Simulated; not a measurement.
# Ce2O3Rb2, PBE: a self-consistent calculation at fixed positions

Program: an electronic-structure code (development build), plane waves with its own PAW datasets. The cell is a crystal's, with a point defect. It was generated, and needn't be a real material.

## Input

Lengths are in Å, energies in eV and positions fractional. Keys for the starting density, mixing and convergence are left out.

```yaml
crystal:
  lattice:
    - [5.469204, 3.073524, -0.116412]
    - [-1.807811, 3.047098, 0.043034]
    - [-1.962093, 1.018034, 6.364046]
  atoms:
    - { symbol: Ce, position: [0.223895, 0.216863, 0.520984] }
    - { symbol: Ce, position: [0.716481, 0.853848, 0.481424] }
    - { symbol: O, position: [0.106374, 0.61828, 0.655704] }
    - { symbol: O, position: [0.632175, 0.16383, 0.665765] }
    - { symbol: O, position: [0.393615, 0.763378, 0.331506] }
    - { symbol: Rb, position: [0.994674, 0.946463, 0.014747] }
    - { symbol: Rb, position: [0.485211, 0.48691, 0.004094] }
kpoints:
  mp_grid: { grid: [3, 5, 3], shift: [0.5, 0.0, 0.5] }
magnetization:
  spin_polarized: false
scf:
  occupations: { method: fermi_dirac }
  lower_state_search: "off"
hamiltonian:
  pseudopotentials: { kind: paw }
  xc: pbe
basis:
  ecutwfc: 420
```

## Result

- Free energy: -21393.2507 eV per cell, -3056.1787 eV per atom (its zero depends on the PAW datasets)
- Energy extrapolated to zero smearing: -21393.0286 eV per cell
- Valence electrons: 60
- k-points at the start of the run: 23
- Spin: not polarised

Electrons near each atom are the smooth valence density's integral over a sphere (radii in Å: Ce 1.40, O 0.95, Rb 1.40). The spheres may overlap, only waves up to 11 Å⁻¹ are summed, and the values aren't ionic charges.

| Atom | Electrons |
|---|---|
| Ce 1 | 9.64 |
| Ce 2 | 9.75 |
| O 3 | 5.73 |
| O 4 | 5.71 |
| O 5 | 5.69 |
| Rb 6 | 7.54 |
| Rb 7 | 7.54 |

Long-wave Fourier components of the smooth valence density, as its integral over the cell times exp(-iG·r), in electrons:

| h k l | d, Å | Re | Im |
|---|---|---|---|
| 0 0 1 | 6.318 | -13.1 | 3.84 |
| 1 0 0 | 6.147 | -4.14 | -3.29 |
| 1 0 -1 | 4.923 | 3.47 | -2.81 |
| 1 0 1 | 4.024 | 0.11 | 4.87 |
| 0 1 1 | 3.431 | 2.22 | -1.52 |
| 0 1 0 | 3.389 | 3.63 | 4.06 |
| 0 0 2 | 3.159 | 11.9 | -5.52 |
| 1 -1 -1 | 3.092 | 2.53 | -0.59 |
| 2 0 0 | 3.074 | 1.23 | -6.91 |
| 1 0 -2 | 3.069 | 1.28 | 5.27 |
| 1 1 0 | 3.014 | 2.55 | 7.44 |
| 2 0 -1 | 3.010 | 4.32 | 8.03 |
| 1 -1 0 | 2.924 | 3.16 | 4.12 |
| 1 1 1 | 2.909 | 4.07 | -3.06 |

This state isn't known to be the ground state.
